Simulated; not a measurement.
# YB2Hg3, r2SCAN with spin-orbit coupling: a self-consistent calculation at fixed positions

Program: an electronic-structure code (development build), plane waves with its own PAW datasets. The cell is a known structure type with other elements put in, at an estimated volume. It was generated, and needn't be a real material.

## Input

Lengths are in Å, energies in eV and positions fractional. Keys for the starting density, mixing and convergence are left out.

```yaml
crystal:
  lattice:
    - [6.182986, 0.0, 0.0]
    - [-3.091493, 5.354628, 0.0]
    - [0.0, 0.0, 3.415815]
  atoms:
    - { symbol: "Y", position: [0.0, 0.0, 0.0] }
    - { symbol: B, position: [0.3333, 0.6667, 0.0] }
    - { symbol: B, position: [0.6666, 0.3333, 0.0] }
    - { symbol: Hg, position: [0.5, 0.0, 0.5] }
    - { symbol: Hg, position: [0.5, 0.5, 0.5] }
    - { symbol: Hg, position: [0.0, 0.5, 0.5] }
kpoints:
  mp_grid: { grid: [4, 4, 5], shift: [0.0, 0.0, 0.5] }
magnetization:
  noncollinear: true
  spin_orbit: true
scf:
  occupations: { method: cold, width: 0.0157 }
hamiltonian:
  pseudopotentials: { kind: paw_fr }
  xc: r2scan
basis:
  ecutwfc: 500
```

## Result

- Free energy: -45572.5500 eV per cell, -7595.4250 eV per atom (its zero depends on the PAW datasets)
- Energy extrapolated to zero smearing: -45572.5500 eV per cell
- Valence electrons: 77
- k-points at the start of the run: 21
- Spin: spinor wavefunctions, with every site's spin moment under 0.01 μB

Electrons near each atom are the smooth valence density's integral over a sphere (radii in Å: Y 1.40, B 1.15, Hg 1.40). The spheres may overlap, only waves up to 11 Å⁻¹ are summed, and the values aren't ionic charges.

| Atom | Electrons |
|---|---|
| Y 1 | 8.72 |
| B 2 | 2.46 |
| B 3 | 2.46 |
| Hg 4 | 18.73 |
| Hg 5 | 18.72 |
| Hg 6 | 18.72 |

Long-wave Fourier components of the smooth valence density, as its integral over the cell times exp(-iG·r), in electrons:

| h k l | d, Å | Re | Im |
|---|---|---|---|
| 0 1 0 | 5.355 | -11.1 | 0.00 |
| 1 0 0 | 5.355 | -11.1 | 0.00 |
| 1 -1 0 | 5.355 | -11.1 | 0.00 |
| 0 0 1 | 3.416 | -32.4 | 0.00 |
| 1 1 0 | 3.091 | -4.63 | 0.00 |
| 1 -2 0 | 3.091 | -4.63 | 0.00 |
| 2 -1 0 | 3.091 | -4.63 | 0.00 |
| 0 1 1 | 2.880 | 15.6 | 0.00 |
| 0 1 -1 | 2.880 | 15.6 | 0.00 |
| 1 0 1 | 2.880 | 15.6 | 0.00 |
| 1 0 -1 | 2.880 | 15.6 | 0.00 |
| 1 -1 1 | 2.880 | 15.6 | 0.00 |
| 1 -1 -1 | 2.880 | 15.6 | 0.00 |
| 0 2 0 | 2.677 | 37.2 | 0.00 |

This state isn't known to be the ground state.
